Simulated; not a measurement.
# C2Cs2Pd, a composed functional: a self-consistent calculation at fixed positions

Program: an electronic-structure code (development build), plane waves with its own PAW datasets. The cell is a known structure type with other elements put in, at an estimated volume. It was generated, and needn't be a real material.

## Input

Lengths are in Å, energies in eV and positions fractional. Keys for the starting density, mixing and convergence are left out.

```yaml
crystal:
  lattice:
    - [5.656999, 0.0, 0.0]
    - [-2.828499, 4.899105, 0.0]
    - [0.0, 0.0, 5.254384]
  atoms:
    - { symbol: C, position: [0.0, 0.0, 0.3795] }
    - { symbol: C, position: [0.0, 0.0, 0.6205] }
    - { symbol: Cs, position: [0.3333, 0.6667, 0.2683] }
    - { symbol: Cs, position: [0.6667, 0.3333, 0.7317] }
    - { symbol: Pd, position: [0.0, 0.0, 0.0] }
kpoints:
  mp_grid: { grid: [4, 4, 4], shift: [0.0, 0.0, 0.5] }
magnetization:
  spin_polarized: false
scf:
  occupations: { method: fermi_dirac, width: 0.0952 }
  lower_state_search: "off"
hamiltonian:
  pseudopotentials: { kind: paw }
  xc: { exchange: r2scan, correlation: pbe }
basis:
  ecutwfc: 500
```

## Result

- Free energy: -18859.7194 eV per cell, -3771.9439 eV per atom (its zero depends on the PAW datasets)
- Energy extrapolated to zero smearing: -18859.7194 eV per cell
- Valence electrons: 44
- k-points at the start of the run: 20
- Spin: not polarised

Electrons near each atom are the smooth valence density's integral over a sphere (radii in Å: C 1.06, Cs 1.40, Pd 1.40). The spheres may overlap, only waves up to 11 Å⁻¹ are summed, and the values aren't ionic charges.

| Atom | Electrons |
|---|---|
| C 1 | 4.29 |
| C 2 | 4.29 |
| Cs 3 | 6.70 |
| Cs 4 | 6.70 |
| Pd 5 | 17.62 |

Long-wave Fourier components of the smooth valence density, as its integral over the cell times exp(-iG·r), in electrons:

| h k l | d, Å | Re | Im |
|---|---|---|---|
| 0 0 1 | 5.254 | 9.19 | 0.00 |
| 0 1 0 | 4.899 | 16.4 | 0.00 |
| 1 0 0 | 4.899 | 16.4 | 0.00 |
| 1 -1 0 | 4.899 | 16.4 | 0.00 |
| 0 1 1 | 3.583 | 16.7 | 0.00 |
| 0 1 -1 | 3.583 | 2.61 | 0.00 |
| 1 0 1 | 3.583 | 2.61 | 0.00 |
| 1 0 -1 | 3.583 | 16.7 | 0.00 |
| 1 -1 1 | 3.583 | 16.7 | 0.00 |
| 1 -1 -1 | 3.583 | 2.61 | 0.00 |
| 1 1 0 | 2.829 | 20.6 | 0.00 |
| 1 -2 0 | 2.829 | 20.6 | 0.00 |
| 2 -1 0 | 2.829 | 20.6 | 0.00 |
| 0 0 2 | 2.627 | 6.52 | 0.00 |

This state isn't known to be the ground state.
